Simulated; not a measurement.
# Ca4OSb2, Hartree-Fock: a self-consistent calculation at fixed positions

Program: an electronic-structure code (development build), plane waves with its own PAW datasets. The cell is strained, with displaced atoms. It was generated, and needn't be a real material.

## Input

Lengths are in Å, energies in eV and positions fractional. Keys for the starting density, mixing and convergence are left out.

```yaml
crystal:
  lattice:
    - [0.197799, 4.598407, 0.033271]
    - [4.503058, 0.197799, -0.020325]
    - [2.385937, 2.339976, -8.097824]
  atoms:
    - { symbol: Ca, position: [0.511611, 0.991719, 0.998544] }
    - { symbol: Ca, position: [0.990634, 0.496862, 0.997486] }
    - { symbol: Ca, position: [0.307913, 0.34407, 0.340089] }
    - { symbol: Ca, position: [0.640371, 0.677341, 0.665738] }
    - { symbol: O, position: [0.51874, 0.496217, 0.001461] }
    - { symbol: Sb, position: [0.124405, 0.136275, 0.727613] }
    - { symbol: Sb, position: [0.844929, 0.851125, 0.285985] }
kpoints:
  mp_grid: { grid: [3, 3, 1], shift: [0, 0, 0] }
magnetization:
  spin_polarized: false
scf:
  occupations: { method: fermi_dirac }
hamiltonian:
  pseudopotentials: { kind: paw }
  xc: hf
basis:
  ecutwfc: 420
```

## Result

The hybrid ran on the mesh above. Its free energy and density were then corrected to a 4×4×3 mesh, by adding the change that a PBE run showed between the two meshes.

- Free energy: -20613.0790 eV per cell, -2944.7256 eV per atom (its zero depends on the PAW datasets)
- Valence electrons: 76
- k-points at the start of the run: 5
- Spin: not polarised

Electrons near each atom are the smooth valence density's integral over a sphere (radii in Å: Ca 1.40, O 0.95, Sb 1.40). The spheres may overlap, only waves up to 11 Å⁻¹ are summed, and the values aren't ionic charges.

| Atom | Electrons |
|---|---|
| Ca 1 | 8.56 |
| Ca 2 | 8.56 |
| Ca 3 | 8.31 |
| Ca 4 | 8.32 |
| O 5 | 5.84 |
| Sb 6 | 13.41 |
| Sb 7 | 13.38 |

Long-wave Fourier components of the smooth valence density, as its integral over the cell times exp(-iG·r), in electrons:

| h k l | d, Å | Re | Im |
|---|---|---|---|
| 0 0 1 | 8.103 | 9.40 | 0.54 |
| 1 0 0 | 4.429 | 2.33 | 1.89 |
| 1 0 1 | 4.394 | 2.73 | 1.53 |
| 0 1 1 | 4.338 | 2.91 | 0.64 |
| 0 1 0 | 4.316 | 1.90 | 1.16 |
| 0 0 2 | 4.052 | -7.90 | 2.27 |
| 1 0 -1 | 3.522 | -10.4 | 1.13 |
| 1 0 2 | 3.470 | -10.4 | 2.98 |
| 0 1 2 | 3.470 | -10.2 | -0.39 |
| 0 1 -1 | 3.437 | -10.4 | -1.99 |
| 1 1 1 | 3.357 | 24.5 | 1.74 |
| 1 1 0 | 3.106 | -16.0 | -1.84 |
| 1 1 2 | 3.098 | -15.8 | -1.66 |
| 1 -1 0 | 3.077 | 22.5 | 3.39 |

This state isn't known to be the ground state.
